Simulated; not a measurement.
# Ti4Zr6Ga6, PBE: a self-consistent calculation at fixed positions

Program: an electronic-structure code (development build), plane waves with its own PAW datasets. The cell is disordered. It was generated, and needn't be a real material.

## Input

Lengths are in Å, energies in eV and positions fractional. Keys for the starting density, mixing and convergence are left out.

```yaml
crystal:
  lattice:
    - [4.994723, -4.76648, -1.717461]
    - [2.594013, 5.693405, 1.110258]
    - [0.676937, 0.350077, 8.210133]
  atoms:
    - { symbol: Ti, position: [0.371168, 0.242651, 0.915199] }
    - { symbol: Ti, position: [0.91129, 0.875832, 0.568732] }
    - { symbol: Ti, position: [0.504639, 0.104871, 0.668805] }
    - { symbol: Ti, position: [0.931428, 0.254692, 0.302449] }
    - { symbol: Zr, position: [0.610382, 0.749936, 0.941023] }
    - { symbol: Zr, position: [0.155469, 0.705795, 0.870396] }
    - { symbol: Zr, position: [0.977158, 0.28588, 0.705248] }
    - { symbol: Zr, position: [0.325016, 0.568284, 0.232913] }
    - { symbol: Zr, position: [0.391152, 0.602432, 0.608046] }
    - { symbol: Zr, position: [0.508066, 0.028719, 0.335047] }
    - { symbol: Ga, position: [0.730325, 0.496483, 0.762668] }
    - { symbol: Ga, position: [0.948137, 0.663208, 0.12561] }
    - { symbol: Ga, position: [0.760384, 0.191403, 0.993264] }
    - { symbol: Ga, position: [0.035559, 0.629629, 0.427515] }
    - { symbol: Ga, position: [0.171625, 0.13075, 0.172964] }
    - { symbol: Ga, position: [0.730833, 0.709392, 0.292886] }
kpoints:
  mp_grid: { grid: [3, 3, 3], shift: [0.0, 0.5, 0.0] }
magnetization:
  spin_polarized: false
scf:
  occupations: { method: fermi_dirac }
  lower_state_search: "off"
hamiltonian:
  pseudopotentials: { kind: paw }
  xc: pbe
basis:
  ecutwfc: 420
```

## Result

- Free energy: -57796.6199 eV per cell, -3612.2887 eV per atom (its zero depends on the PAW datasets)
- Energy extrapolated to zero smearing: -57796.3063 eV per cell
- Valence electrons: 198
- k-points at the start of the run: 14
- Spin: not polarised

Electrons near each atom are the smooth valence density's integral over a sphere (radii in Å: Ti 1.40, Zr 1.40, Ga 1.40). The spheres may overlap, only waves up to 11 Å⁻¹ are summed, and the values aren't ionic charges.

| Atom | Electrons |
|---|---|
| Ti 1 | 10.75 |
| Ti 2 | 10.83 |
| Ti 3 | 10.76 |
| Ti 4 | 10.98 |
| Zr 5 | 10.07 |
| Zr 6 | 10.03 |
| Zr 7 | 10.05 |
| Zr 8 | 10.16 |
| Zr 9 | 10.13 |
| Zr 10 | 10.01 |
| Ga 11 | 12.50 |
| Ga 12 | 12.38 |
| Ga 13 | 12.18 |
| Ga 14 | 12.44 |
| Ga 15 | 12.10 |
| Ga 16 | 12.29 |

Long-wave Fourier components of the smooth valence density, as its integral over the cell times exp(-iG·r), in electrons:

| h k l | d, Å | Re | Im |
|---|---|---|---|
| 0 0 1 | 7.918 | 5.46 | -5.65 |
| 1 0 0 | 6.586 | 12.4 | 13.4 |
| 0 1 0 | 5.834 | -12.8 | 8.18 |
| 1 0 -1 | 5.442 | -1.34 | 17.1 |
| 1 -1 0 | 5.290 | -7.55 | -4.50 |
| 0 1 1 | 5.181 | 9.82 | -17.7 |
| 1 -1 -1 | 5.105 | -3.81 | 1.23 |
| 1 0 1 | 4.754 | -11.1 | -16.5 |
| 0 1 -1 | 4.327 | -9.88 | -7.53 |
| 0 0 2 | 3.959 | -21.0 | 2.44 |
| 1 -1 1 | 3.922 | 11.3 | -13.0 |
| 1 1 0 | 3.803 | -16.9 | 5.56 |
| 1 -1 -2 | 3.704 | -5.95 | 15.2 |
| 1 0 -2 | 3.619 | 7.38 | 9.11 |

This state isn't known to be the ground state.
